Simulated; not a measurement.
# Li2O4H6, r2SCAN: a self-consistent calculation at fixed positions

Program: an electronic-structure code (development build), plane waves with its own PAW datasets. The cell is disordered. It was generated, and needn't be a real material.

## Input

Lengths are in Å, energies in eV and positions fractional. Keys for the starting density, mixing and convergence are left out.

```yaml
crystal:
  lattice:
    - [4.777591, 0.444517, -0.735288]
    - [0.089256, 5.367471, 0.379633]
    - [-0.050867, -0.209619, 3.98028]
  atoms:
    - { symbol: Li, position: [0.998362, 0.707494, 0.252069] }
    - { symbol: Li, position: [0.511652, 0.334666, 0.428006] }
    - { symbol: O, position: [0.34688, 0.096703, 0.895381] }
    - { symbol: O, position: [0.029134, 0.168522, 0.16007] }
    - { symbol: O, position: [0.321007, 0.715314, 0.817962] }
    - { symbol: O, position: [0.025331, 0.350537, 0.689181] }
    - { symbol: H, position: [0.598741, 0.885373, 0.763638] }
    - { symbol: H, position: [0.491229, 0.751139, 0.462766] }
    - { symbol: H, position: [0.835331, 0.966898, 0.623863] }
    - { symbol: H, position: [0.796425, 0.659169, 0.711888] }
    - { symbol: H, position: [0.678589, 0.203199, 0.965448] }
    - { symbol: H, position: [0.542645, 0.848882, 0.138363] }
kpoints:
  mp_grid: { grid: [4, 4, 5], shift: [0.0, 0.5, 0.5] }
magnetization:
  spin_polarized: false
scf:
  occupations: { method: fermi_dirac }
  lower_state_search: "off"
hamiltonian:
  pseudopotentials: { kind: paw }
  xc: r2scan
basis:
  ecutwfc: 500
```

## Result

- Free energy: -2760.4025 eV per cell, -230.0335 eV per atom (its zero depends on the PAW datasets)
- Energy extrapolated to zero smearing: -2760.3192 eV per cell
- Valence electrons: 36
- k-points at the start of the run: 40
- Spin: not polarised

Electrons near each atom are the smooth valence density's integral over a sphere (radii in Å: Li 1.40, O 0.95, H 0.66). The spheres may overlap, only waves up to 11 Å⁻¹ are summed, and the values aren't ionic charges.

| Atom | Electrons |
|---|---|
| Li 1 | 2.38 |
| Li 2 | 2.35 |
| O 3 | 5.30 |
| O 4 | 5.26 |
| O 5 | 5.34 |
| O 6 | 5.25 |
| H 7 | 0.47 |
| H 8 | 0.51 |
| H 9 | 0.48 |
| H 10 | 0.47 |
| H 11 | 0.43 |
| H 12 | 0.49 |

Long-wave Fourier components of the smooth valence density, as its integral over the cell times exp(-iG·r), in electrons:

| h k l | d, Å | Re | Im |
|---|---|---|---|
| 0 1 0 | 5.353 | 2.65 | -4.57 |
| 1 0 0 | 4.760 | 3.35 | -8.11 |
| 0 0 1 | 3.927 | 4.69 | 6.42 |
| 1 1 0 | 3.751 | -2.15 | -7.59 |
| 1 -1 0 | 3.390 | -2.67 | 4.21 |
| 1 0 -1 | 3.321 | -5.71 | -1.25 |
| 0 1 1 | 3.220 | 3.87 | -2.43 |
| 0 1 -1 | 3.115 | 7.17 | 1.33 |
| 1 1 -1 | 2.876 | -2.96 | -0.49 |
| 1 0 1 | 2.803 | 3.63 | -7.65 |
| 1 -1 -1 | 2.771 | 1.80 | 5.42 |
| 0 2 0 | 2.676 | -8.57 | -3.93 |
| 1 1 1 | 2.574 | 2.24 | -5.95 |
| 1 2 0 | 2.441 | -6.17 | 2.53 |

This state isn't known to be the ground state.
